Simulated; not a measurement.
# Dy4Sn2Ge4, PBE: a self-consistent calculation at fixed positions

Program: an electronic-structure code (development build), plane waves with its own PAW datasets. The cell is a known structure type with other elements put in, then strained and with its atoms displaced. It was generated, and needn't be a real material.

## Input

Lengths are in Å, energies in eV and positions fractional. Keys for the starting density, mixing and convergence are left out.

```yaml
crystal:
  lattice:
    - [7.079256, -0.032846, 0.077033]
    - [-0.032846, 7.061225, 0.075008]
    - [0.044021, 0.042864, 4.053819]
  atoms:
    - { symbol: Dy, position: [0.175706, 0.665149, 0.507795], spin: 5.0 }
    - { symbol: Dy, position: [0.320132, 0.171531, 0.510545], spin: -5.0 }
    - { symbol: Dy, position: [0.834536, 0.334353, 0.513398], spin: 5.0 }
    - { symbol: Dy, position: [0.682692, 0.826999, 0.507402], spin: -5.0 }
    - { symbol: Sn, position: [0.002599, 0.011765, 0.004524], spin: 0.0 }
    - { symbol: Sn, position: [0.494025, 0.49705, 0.002534], spin: 0.0 }
    - { symbol: Ge, position: [0.378206, 0.871653, 0.992846], spin: 0.0 }
    - { symbol: Ge, position: [0.11683, 0.391381, 0.994241], spin: 0.0 }
    - { symbol: Ge, position: [0.630259, 0.139479, 0.006152], spin: 0.0 }
    - { symbol: Ge, position: [0.881243, 0.631612, 0.010389], spin: 0.0 }
kpoints:
  mp_grid: { grid: [3, 3, 5], shift: [0.0, 0.0, 0.5] }
magnetization:
  spin_polarized: true
scf:
  occupations: { method: fermi_dirac }
hamiltonian:
  pseudopotentials: { kind: paw }
  xc: pbe
basis:
  ecutwfc: 420
```

## Result

- Free energy: -71655.3882 eV per cell, -7165.5388 eV per atom (its zero depends on the PAW datasets)
- Energy extrapolated to zero smearing: -71655.0846 eV per cell
- Valence electrons: 164
- k-points at the start of the run: 23
- Spin: collinear
- Total spin moment of the cell: about 0.1 μB

Electrons near each atom are the smooth valence density's integral over a sphere (radii in Å: Dy 1.40, Sn 1.40, Ge 1.40). The spheres may overlap, only waves up to 11 Å⁻¹ are summed, and the values aren't ionic charges. The spin moments are the program's own, from other spheres that don't overlap.

| Atom | Electrons | Spin moment, μB |
|---|---|---|
| Dy 1 | 18.00 | 4.66 |
| Dy 2 | 17.95 | -4.66 |
| Dy 3 | 18.00 | 4.67 |
| Dy 4 | 17.95 | -4.66 |
| Sn 5 | 12.39 | 0.00 |
| Sn 6 | 12.41 | 0.00 |
| Ge 7 | 13.20 | 0.00 |
| Ge 8 | 13.35 | 0.00 |
| Ge 9 | 13.21 | 0.00 |
| Ge 10 | 13.29 | 0.00 |

Long-wave Fourier components of the smooth valence density, as its integral over the cell times exp(-iG·r), in electrons:

| h k l | d, Å | Re | Im |
|---|---|---|---|
| 1 0 0 | 7.078 | 3.12 | -0.50 |
| 0 1 0 | 7.060 | -2.97 | -0.34 |
| 1 -1 0 | 5.023 | -16.5 | 1.37 |
| 1 1 0 | 4.974 | -16.1 | 0.74 |
| 0 0 1 | 4.052 | 4.75 | 3.02 |
| 1 0 1 | 3.550 | 0.29 | 0.17 |
| 0 1 1 | 3.547 | 0.49 | -0.40 |
| 2 0 0 | 3.539 | -13.2 | 1.74 |
| 0 2 0 | 3.530 | -11.9 | -1.25 |
| 1 0 -1 | 3.484 | -2.08 | 0.49 |
| 0 1 -1 | 3.483 | -1.00 | -0.24 |
| 1 1 1 | 3.190 | 12.4 | 0.49 |
| 2 -1 0 | 3.176 | -10.1 | 2.02 |
| 1 -2 0 | 3.171 | 14.6 | -2.31 |

This state isn't known to be the ground state. An open f shell has many self-consistent states, and a run often ends in a higher one.
